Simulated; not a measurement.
# Ir4Lu4Si4, a composed functional: a self-consistent calculation at fixed positions

Program: an electronic-structure code (development build), plane waves with its own PAW datasets. The cell is strained, with displaced atoms. It was generated, and needn't be a real material.

## Input

Lengths are in Å, energies in eV and positions fractional. Keys for the starting density, mixing and convergence are left out.

```yaml
crystal:
  lattice:
    - [6.580237, -0.063721, 0.034258]
    - [-0.039624, 4.066886, -0.036502]
    - [0.038314, -0.065649, 7.372587]
  atoms:
    - { symbol: Ir, position: [0.34075, 0.252281, 0.447268] }
    - { symbol: Ir, position: [0.153893, 0.746677, 0.937762] }
    - { symbol: Ir, position: [0.844301, 0.257588, 0.05277] }
    - { symbol: Ir, position: [0.660329, 0.740491, 0.560133] }
    - { symbol: Lu, position: [0.988857, 0.241668, 0.689652] }
    - { symbol: Lu, position: [0.508895, 0.749907, 0.194663] }
    - { symbol: Lu, position: [0.491576, 0.243573, 0.817479] }
    - { symbol: Lu, position: [0.006019, 0.742653, 0.312344] }
    - { symbol: Si, position: [0.204522, 0.256452, 0.118966] }
    - { symbol: Si, position: [0.296956, 0.755253, 0.612748] }
    - { symbol: Si, position: [0.708157, 0.251145, 0.391291] }
    - { symbol: Si, position: [0.79631, 0.748868, 0.883962] }
kpoints:
  mp_grid: { grid: [3, 5, 3], shift: [0.0, 0.0, 0.0] }
magnetization:
  spin_polarized: false
scf:
  occupations: { method: fermi_dirac }
  lower_state_search: "off"
hamiltonian:
  pseudopotentials: { kind: paw }
  xc: { exchange: rpbe, correlation: lyp }
basis:
  ecutwfc: 420
```

## Result

- Free energy: -109241.8148 eV per cell, -9103.4846 eV per atom (its zero depends on the PAW datasets)
- Energy extrapolated to zero smearing: -109241.7464 eV per cell
- Valence electrons: 184
- k-points at the start of the run: 23
- Spin: not polarised

Electrons near each atom are the smooth valence density's integral over a sphere (radii in Å: Ir 1.40, Lu 1.40, Si 1.40). The spheres may overlap, only waves up to 11 Å⁻¹ are summed, and the values aren't ionic charges.

| Atom | Electrons |
|---|---|
| Ir 1 | 16.31 |
| Ir 2 | 16.28 |
| Ir 3 | 16.30 |
| Ir 4 | 16.33 |
| Lu 5 | 23.14 |
| Lu 6 | 23.08 |
| Lu 7 | 23.09 |
| Lu 8 | 23.11 |
| Si 9 | 3.92 |
| Si 10 | 4.02 |
| Si 11 | 3.97 |
| Si 12 | 4.04 |

Long-wave Fourier components of the smooth valence density, as its integral over the cell times exp(-iG·r), in electrons:

| h k l | d, Å | Re | Im |
|---|---|---|---|
| 0 0 1 | 7.371 | -0.25 | 1.01 |
| 1 0 0 | 6.579 | 0.86 | 0.97 |
| 1 0 1 | 4.933 | -1.49 | 0.93 |
| 1 0 -1 | 4.884 | -1.24 | -0.67 |
| 0 1 0 | 4.066 | -0.94 | -0.02 |
| 0 0 2 | 3.686 | -18.2 | 2.66 |
| 0 1 -1 | 3.587 | -49.0 | -3.95 |
| 0 1 1 | 3.534 | 49.3 | 0.88 |
| 1 -1 0 | 3.489 | -0.25 | -0.82 |
| 1 1 0 | 3.429 | -1.05 | -0.47 |
| 2 0 0 | 3.289 | 49.9 | 1.12 |
| 1 0 2 | 3.229 | 21.1 | -0.80 |
| 1 0 -2 | 3.202 | -20.7 | 0.37 |
| 1 -1 1 | 3.179 | -28.6 | -0.34 |

This state isn't known to be the ground state.
